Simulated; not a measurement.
# K2Pt2Br4, ωPBEh: a self-consistent calculation at fixed positions

Program: an electronic-structure code (development build), plane waves with its own PAW datasets. The cell is a known structure type with other elements put in, at an estimated volume. It was generated, and needn't be a real material.

## Input

Lengths are in Å, energies in eV and positions fractional. Keys for the starting density, mixing and convergence are left out.

```yaml
crystal:
  lattice:
    - [0.0, 4.495221, 0.0]
    - [9.772859, -2.24761, 0.0]
    - [0.0, 0.0, -5.842795]
  atoms:
    - { symbol: K, position: [0.583, 0.166, 0.75] }
    - { symbol: K, position: [0.417, 0.834, 0.25] }
    - { symbol: Pt, position: [0.2, 0.4, 0.25] }
    - { symbol: Pt, position: [0.8, 0.6, 0.75] }
    - { symbol: Br, position: [0.929, 0.858, 0.75] }
    - { symbol: Br, position: [0.071, 0.142, 0.25] }
    - { symbol: Br, position: [0.22, 0.44, 0.75] }
    - { symbol: Br, position: [0.78, 0.56, 0.25] }
kpoints:
  mp_grid: { grid: [3, 1, 2], shift: [0, 0, 0] }
magnetization:
  spin_polarized: false
scf:
  occupations: { method: fermi_dirac, width: 0.0694 }
hamiltonian:
  pseudopotentials: { kind: paw }
  xc: wpbeh
basis:
  ecutwfc: 420
```

## Result

The hybrid ran on the mesh above. Its free energy and density were then corrected to a 4×2×3 mesh, by adding the change that a PBE run showed between the two meshes.

- Free energy: -39249.3585 eV per cell, -4906.1698 eV per atom (its zero depends on the PAW datasets)
- Valence electrons: 82
- k-points at the start of the run: 4
- Spin: not polarised

Electrons near each atom are the smooth valence density's integral over a sphere (radii in Å: K 1.40, Pt 1.40, Br 1.40). The spheres may overlap, only waves up to 11 Å⁻¹ are summed, and the values aren't ionic charges.

| Atom | Electrons |
|---|---|
| K 1 | 7.78 |
| K 2 | 7.78 |
| Pt 3 | 16.74 |
| Pt 4 | 16.74 |
| Br 5 | 6.11 |
| Br 6 | 6.11 |
| Br 7 | 6.01 |
| Br 8 | 6.01 |

Long-wave Fourier components of the smooth valence density, as its integral over the cell times exp(-iG·r), in electrons:

| h k l | d, Å | Re | Im |
|---|---|---|---|
| 0 1 0 | 9.773 | -23.2 | 0.00 |
| 0 1 1 | 5.015 | -9.96 | 0.00 |
| 0 1 -1 | 5.015 | 9.96 | 0.00 |
| 0 2 0 | 4.886 | 7.39 | 0.00 |
| 1 0 0 | 4.381 | 7.64 | 0.00 |
| 1 -1 0 | 4.381 | 7.64 | 0.00 |
| 0 2 1 | 3.748 | 21.6 | 0.00 |
| 0 2 -1 | 3.748 | -21.6 | 0.00 |
| 1 1 0 | 3.700 | -23.0 | 0.00 |
| 1 -2 0 | 3.700 | -23.0 | 0.00 |
| 1 0 1 | 3.505 | -25.1 | 0.00 |
| 1 0 -1 | 3.505 | 25.1 | 0.00 |
| 1 -1 1 | 3.505 | 25.1 | 0.00 |
| 1 -1 -1 | 3.505 | -25.1 | 0.00 |

This state isn't known to be the ground state.
